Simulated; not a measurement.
# CuF6Cs2, PBE: a self-consistent calculation at fixed positions

Program: an electronic-structure code (development build), plane waves with its own PAW datasets. The cell is a known structure type with other elements put in, then strained and with its atoms displaced. It was generated, and needn't be a real material.

## Input

Lengths are in Å, energies in eV and positions fractional. Keys for the starting density, mixing and convergence are left out.

```yaml
crystal:
  lattice:
    - [2.930155, 5.175751, 0.044828]
    - [-2.933091, 5.177446, -0.030021]
    - [0.058926, 0.00673, 4.631864]
  atoms:
    - { symbol: Cu, position: [0.011579, 0.987471, 0.009948] }
    - { symbol: F, position: [0.324145, 0.839206, 0.230887] }
    - { symbol: F, position: [0.834071, 0.299704, 0.254979] }
    - { symbol: F, position: [0.868293, 0.854448, 0.220273] }
    - { symbol: F, position: [0.177732, 0.153516, 0.770258] }
    - { symbol: F, position: [0.145981, 0.692249, 0.773025] }
    - { symbol: F, position: [0.689112, 0.16647, 0.806488] }
    - { symbol: Cs, position: [0.363793, 0.307724, 0.289962] }
    - { symbol: Cs, position: [0.668126, 0.658084, 0.716499] }
kpoints:
  mp_grid: { grid: [4, 4, 4], shift: [0.5, 0.0, 0.5] }
magnetization:
  spin_polarized: false
scf:
  occupations: { method: cold, width: 0.025 }
  lower_state_search: "off"
hamiltonian:
  pseudopotentials: { kind: paw }
  xc: pbe
basis:
  ecutwfc: 420
```

## Result

- Free energy: -22816.6323 eV per cell, -2535.1814 eV per atom (its zero depends on the PAW datasets)
- Energy extrapolated to zero smearing: -22816.6320 eV per cell
- Valence electrons: 79
- k-points at the start of the run: 32
- Spin: not polarised

Electrons near each atom are the smooth valence density's integral over a sphere (radii in Å: Cu 1.40, F 0.96, Cs 1.40). The spheres may overlap, only waves up to 11 Å⁻¹ are summed, and the values aren't ionic charges.

| Atom | Electrons |
|---|---|
| Cu 1 | 19.74 |
| F 2 | 6.64 |
| F 3 | 6.63 |
| F 4 | 6.70 |
| F 5 | 6.61 |
| F 6 | 6.64 |
| F 7 | 6.64 |
| Cs 8 | 6.74 |
| Cs 9 | 6.73 |

Long-wave Fourier components of the smooth valence density, as its integral over the cell times exp(-iG·r), in electrons:

| h k l | d, Å | Re | Im |
|---|---|---|---|
| 1 1 0 | 5.177 | 22.1 | 1.01 |
| 0 1 0 | 5.102 | 21.4 | 0.28 |
| 1 0 0 | 5.100 | 19.0 | -0.95 |
| 0 0 1 | 4.631 | 19.5 | -1.31 |
| 1 0 1 | 3.469 | 18.8 | -1.03 |
| 0 1 -1 | 3.465 | 16.6 | 3.90 |
| 1 1 1 | 3.456 | 16.0 | -1.03 |
| 1 1 -1 | 3.446 | 18.3 | 5.49 |
| 0 1 1 | 3.394 | 19.2 | -0.97 |
| 1 0 -1 | 3.389 | 13.5 | 0.06 |
| 1 2 0 | 2.975 | 10.2 | 1.89 |
| 2 1 0 | 2.973 | 9.97 | 4.48 |
| 1 -1 0 | 2.931 | 8.92 | -4.69 |
| 2 2 0 | 2.588 | -2.69 | 2.66 |

This state isn't known to be the ground state.
